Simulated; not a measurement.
# AsOH3, LDA: a self-consistent calculation at fixed positions

Program: an electronic-structure code (development build), plane waves with its own PAW datasets. The system is an isolated atom, molecule or cluster in a periodic box.

## Input

Lengths are in Å, energies in eV and positions fractional. Keys for the starting density, mixing and convergence are left out.

```yaml
crystal:
  lattice:
    - [11.136363, 0.0, 0.0]
    - [0.0, 12.189476, 0.0]
    - [0.0, 0.0, 11.934738]
  atoms:
    - { symbol: As, position: [0.431715295, 0.501476314, 0.475348531] }
    - { symbol: O, position: [0.521276774, 0.459450868, 0.597164325] }
    - { symbol: H, position: [0.509070663, 0.605582862, 0.440864191] }
    - { symbol: H, position: [0.478099592, 0.424263632, 0.402835675] }
    - { symbol: H, position: [0.568284705, 0.394417138, 0.5754435] }
kpoints:
  mp_grid: { grid: [1, 1, 1], shift: [0.0, 0.0, 0.0] }
magnetization:
  spin_polarized: false
scf:
  occupations: { method: fermi_dirac }
  lower_state_search: "off"
hamiltonian:
  pseudopotentials: { kind: paw }
  xc: lda
basis:
  ecutwfc: 420
```

## Result

- Free energy: -5373.6975 eV per cell, -1074.7395 eV per atom (its zero depends on the PAW datasets)
- Energy extrapolated to zero smearing: -5373.6975 eV per cell
- Valence electrons: 24
- k-points at the start of the run: 1
- Spin: not polarised

Electrons near each atom are the smooth valence density's integral over a sphere (radii in Å: As 1.40, O 0.95, H 0.66). The spheres may overlap, only waves up to 11 Å⁻¹ are summed, and the values aren't ionic charges.

| Atom | Electrons |
|---|---|
| As 1 | 14.68 |
| O 2 | 5.80 |
| H 3 | 0.65 |
| H 4 | 0.80 |
| H 5 | 1.00 |

Long-wave Fourier components of the smooth valence density, as its integral over the cell times exp(-iG·r), in electrons:

| h k l | d, Å | Re | Im |
|---|---|---|---|
| 0 1 0 | 12.190 | -22.7 | -1.71 |
| 0 0 1 | 11.935 | -21.7 | 0.80 |
| 1 0 0 | 11.136 | -21.7 | -4.94 |
| 0 1 1 | 8.528 | 21.6 | 0.55 |
| 0 1 -1 | 8.528 | 19.5 | 2.05 |
| 1 1 0 | 8.222 | 20.9 | 6.51 |
| 1 -1 0 | 8.222 | 20.2 | 3.25 |
| 1 0 1 | 8.142 | 18.1 | 3.97 |
| 1 0 -1 | 8.142 | 21.1 | 5.84 |
| 1 1 1 | 6.771 | -18.4 | -4.98 |
| 1 1 -1 | 6.771 | -19.3 | -7.17 |
| 1 -1 1 | 6.771 | -15.8 | -2.93 |
| 1 -1 -1 | 6.771 | -20.8 | -4.26 |
| 0 2 0 | 6.095 | 19.4 | 3.09 |

This state isn't known to be the ground state.
